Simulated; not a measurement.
# Cr2F4, LDA +U with spin-orbit coupling: a self-consistent calculation at fixed positions

Program: an electronic-structure code (development build), plane waves with its own PAW datasets. The cell is a known structure type with other elements put in, at an estimated volume. It was generated, and needn't be a real material.

## Input

Lengths are in Å, energies in eV and positions fractional. Keys for the starting density, mixing and convergence are left out.

```yaml
crystal:
  lattice:
    - [1.51082, 0.872272, 4.741164]
    - [4.53246, -0.872272, -4.741164]
    - [1.51082, -2.616817, 0.0]
  atoms:
    - { symbol: Cr, position: [0.0, 0.0, 0.0], spin: 3, spin_axis: [0.5, -0.86603, 0.0] }
    - { symbol: Cr, position: [0.5, 0.5, 0.0], spin: -3, spin_axis: [0.5, -0.86603, 0.0] }
    - { symbol: F, position: [0.0, 0.25, 0.25] }
    - { symbol: F, position: [0.5, 0.75, 0.25] }
    - { symbol: F, position: [0.0, 0.75, 0.75] }
    - { symbol: F, position: [0.5, 0.25, 0.75] }
kpoints:
  mp_grid: { grid: [4, 4, 7], shift: [0.0, 0.0, 0.5] }
magnetization:
  noncollinear: true
  spin_orbit: true
scf:
  occupations: { method: fermi_dirac }
hamiltonian:
  pseudopotentials: { kind: paw_fr }
  xc: lda
  hubbard:
    projectors: all-electron-ortho-atomic
    sites: [{ species: Cr, l: d, u_eff: 4.49 }]
basis:
  ecutwfc: 420
```

## Result

- Free energy: -9818.0730 eV per cell, -1636.3455 eV per atom (its zero depends on the PAW datasets)
- Energy extrapolated to zero smearing: -9818.0730 eV per cell
- Valence electrons: 56
- k-points at the start of the run: 58
- Spin: spinor wavefunctions
- Total spin moment of the cell: about (0.0, 0.0, 0.0) μB

Electrons near each atom are the smooth valence density's integral over a sphere (radii in Å: Cr 1.40, F 0.96). The spheres may overlap, only waves up to 11 Å⁻¹ are summed, and the values aren't ionic charges. The spin moments are the program's own, under a smooth weight round each atom that overlaps its neighbours', so an atom can show some of a neighbour's spin and they needn't add up to the total.

| Atom | Electrons | Spin moment (x, y, z), μB |
|---|---|---|
| Cr 1 | 13.28 | -0.55, -0.40, -3.28 |
| Cr 2 | 13.28 | 0.55, 0.40, 3.28 |
| F 3 | 6.70 | -0.02, -0.01, -0.12 |
| F 4 | 6.70 | 0.02, 0.01, 0.12 |
| F 5 | 6.70 | -0.02, -0.01, -0.12 |
| F 6 | 6.70 | 0.02, 0.01, 0.12 |

Eigenvalues of the Hubbard occupation matrices (spin and orbital together):

- Cr 1 3d: 0.04 0.04 0.04 0.10 0.10 0.15 0.99 0.99 0.99 0.99
- Cr 2 3d: 0.04 0.04 0.04 0.10 0.10 0.15 0.99 0.99 0.99 0.99

Long-wave Fourier components of the smooth valence density, as its integral over the cell times exp(-iG·r), in electrons:

| h k l | d, Å | Re | Im |
|---|---|---|---|
| 1 -1 0 | 4.741 | 22.9 | 0.00 |
| 0 0 1 | 2.574 | 16.8 | 0.00 |
| 0 2 1 | 2.574 | 16.8 | 0.00 |
| 1 1 0 | 2.574 | 16.8 | 0.00 |
| 0 2 0 | 2.456 | -2.95 | 0.00 |
| 1 1 1 | 2.456 | -2.96 | 0.00 |
| 1 -1 -1 | 2.456 | -2.96 | 0.00 |
| 2 -2 0 | 2.371 | -2.68 | 0.00 |
| 1 -1 1 | 2.108 | 31.0 | 0.00 |
| 1 -3 -1 | 2.108 | 31.0 | 0.00 |
| 2 0 0 | 2.108 | 31.0 | 0.00 |
| 2 0 1 | 1.926 | 12.8 | 0.00 |
| 1 -3 0 | 1.926 | 12.8 | 0.00 |
| 2 -2 -1 | 1.926 | 12.8 | 0.00 |

This state isn't known to be the ground state.
